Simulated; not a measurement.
# Yb2Fe2S6, r2SCAN: a self-consistent calculation at fixed positions

Program: an electronic-structure code (development build), plane waves with its own PAW datasets. The cell is a known structure type with other elements put in, at an estimated volume. It was generated, and needn't be a real material.

## Input

Lengths are in Å, energies in eV and positions fractional. Keys for the starting density, mixing and convergence are left out.

```yaml
crystal:
  lattice:
    - [3.77676099, 0.0, 0.0]
    - [1.888381, -5.76602436, 0.0]
    - [0.0, 0.0, -8.65650927]
  atoms:
    - { symbol: Yb, position: [0.75587, 0.48826, 0.75] }
    - { symbol: Yb, position: [0.24413, 0.51174, 0.25] }
    - { symbol: Fe, position: [0.0, 0.0, 0.0] }
    - { symbol: Fe, position: [0.0, 0.0, 0.5] }
    - { symbol: S, position: [0.35868, 0.28264, 0.94318] }
    - { symbol: S, position: [0.64132, 0.71736, 0.44318] }
    - { symbol: S, position: [0.64132, 0.71736, 0.05682] }
    - { symbol: S, position: [0.35868, 0.28264, 0.55682] }
    - { symbol: S, position: [0.08307, 0.83386, 0.75] }
    - { symbol: S, position: [0.91693, 0.16614, 0.25] }
kpoints:
  mp_grid: { grid: [5, 3, 2], shift: [0.5, 0.0, 0.0] }
magnetization:
  spin_polarized: false
scf:
  occupations: { method: fermi_dirac }
  lower_state_search: standard
hamiltonian:
  pseudopotentials: { kind: paw }
  xc: r2scan
basis:
  ecutwfc: 500
```

## Result

- Free energy: -42027.6314 eV per cell, -4202.7631 eV per atom (its zero depends on the PAW datasets)
- Energy extrapolated to zero smearing: -42027.3137 eV per cell
- Valence electrons: 116
- k-points at the start of the run: 16
- Spin: not polarised

Electrons near each atom are the smooth valence density's integral over a sphere (radii in Å: Yb 1.40, Fe 1.40, S 1.32). The spheres may overlap, only waves up to 11 Å⁻¹ are summed, and the values aren't ionic charges.

| Atom | Electrons |
|---|---|
| Yb 1 | 21.99 |
| Yb 2 | 21.99 |
| Fe 3 | 15.43 |
| Fe 4 | 15.43 |
| S 5 | 5.30 |
| S 6 | 5.30 |
| S 7 | 5.30 |
| S 8 | 5.30 |
| S 9 | 5.36 |
| S 10 | 5.36 |

Long-wave Fourier components of the smooth valence density, as its integral over the cell times exp(-iG·r), in electrons:

| h k l | d, Å | Re | Im |
|---|---|---|---|
| 0 1 0 | 5.766 | -12.4 | 0.00 |
| 0 1 1 | 4.799 | 1.34 | 0.00 |
| 0 1 -1 | 4.799 | -1.34 | 0.00 |
| 0 0 2 | 4.328 | -8.08 | 0.00 |
| 1 0 0 | 3.589 | 23.4 | 0.00 |
| 1 1 0 | 3.589 | 23.4 | 0.00 |
| 0 1 2 | 3.462 | 54.4 | 0.00 |
| 0 1 -2 | 3.462 | 54.4 | 0.00 |
| 1 0 1 | 3.316 | -28.1 | 0.00 |
| 1 0 -1 | 3.316 | 28.1 | 0.00 |
| 1 1 1 | 3.316 | 28.1 | 0.00 |
| 1 1 -1 | 3.316 | -28.1 | 0.00 |
| 0 2 0 | 2.883 | 42.6 | 0.00 |
| 1 1 2 | 2.763 | 12.4 | 0.00 |

This state isn't known to be the ground state.
